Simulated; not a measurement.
# Pt2DySi2, PBE +U: a self-consistent calculation at fixed positions

Program: an electronic-structure code (development build), plane waves with its own PAW datasets. The cell is strained, with displaced atoms. It was generated, and needn't be a real material.

## Input

Lengths are in Å, energies in eV and positions fractional. Keys for the starting density, mixing and convergence are left out.

```yaml
crystal:
  lattice:
    - [0.002381, 4.146584, -0.000424]
    - [4.143122, 0.002381, 0.005684]
    - [2.066036, 2.074984, -4.892704]
  atoms:
    - { symbol: Pt, position: [0.738331, 0.254372, 0.500528] }
    - { symbol: Pt, position: [0.257981, 0.759501, 0.498858] }
    - { symbol: Dy, position: [0.993586, 0.001615, 0.005316] }
    - { symbol: Si, position: [0.360381, 0.37686, 0.256156] }
    - { symbol: Si, position: [0.615561, 0.622181, 0.749493] }
kpoints:
  mp_grid: { grid: [5, 5, 4], shift: [0.5, 0.5, 0.5] }
magnetization:
  spin_polarized: true
scf:
  occupations: { method: fermi_dirac }
hamiltonian:
  pseudopotentials: { kind: paw }
  xc: pbe
  hubbard:
    projectors: all-electron-ortho-atomic
    sites: [{ species: Dy, l: f, u: 6.71, j: 0.75 }]
basis:
  ecutwfc: 420
```

## Result

- Free energy: -36927.5630 eV per cell, -7385.5126 eV per atom (its zero depends on the PAW datasets)
- Energy extrapolated to zero smearing: -36927.5169 eV per cell
- Valence electrons: 64
- k-points at the start of the run: 50
- Spin: collinear
- Total spin moment of the cell: about 5.1 μB

Electrons near each atom are the smooth valence density's integral over a sphere (radii in Å: Pt 1.40, Dy 1.40, Si 1.40). The spheres may overlap, only waves up to 11 Å⁻¹ are summed, and the values aren't ionic charges. The spin moments are the program's own, from other spheres that don't overlap.

| Atom | Electrons | Spin moment, μB |
|---|---|---|
| Pt 1 | 17.37 | 0.01 |
| Pt 2 | 17.37 | 0.01 |
| Dy 3 | 17.70 | 5.04 |
| Si 4 | 4.00 | 0.00 |
| Si 5 | 3.95 | 0.00 |

Eigenvalues of the Hubbard occupation matrices (spin up; spin down):

- Dy 3 4f: 1.00 1.00 1.00 1.00 1.00 1.00 1.00; 0.00 0.00 0.00 0.01 0.03 1.00 1.00

Long-wave Fourier components of the smooth valence density, as its integral over the cell times exp(-iG·r), in electrons:

| h k l | d, Å | Re | Im |
|---|---|---|---|
| 0 0 1 | 4.895 | -13.3 | -0.60 |
| 0 1 0 | 3.819 | 12.3 | -0.17 |
| 1 0 1 | 3.818 | 13.4 | -0.03 |
| 1 0 0 | 3.818 | 10.3 | 0.37 |
| 0 1 1 | 3.812 | 11.7 | -0.58 |
| 1 1 1 | 2.933 | -7.01 | 0.75 |
| 1 -1 0 | 2.929 | -7.02 | -0.41 |
| 0 1 -1 | 2.567 | 11.4 | 0.29 |
| 1 0 2 | 2.565 | 10.9 | -0.27 |
| 1 0 -1 | 2.564 | 13.0 | 0.91 |
| 0 1 2 | 2.560 | 11.9 | -0.87 |
| 1 1 0 | 2.518 | 28.7 | -0.26 |
| 1 -1 1 | 2.516 | 28.7 | 1.20 |
| 1 1 2 | 2.514 | 28.6 | -0.92 |

A later search on this cell and these settings reached a lower state, so the state above isn't the ground state. An open f shell has many self-consistent states, and a run often ends in a higher one.
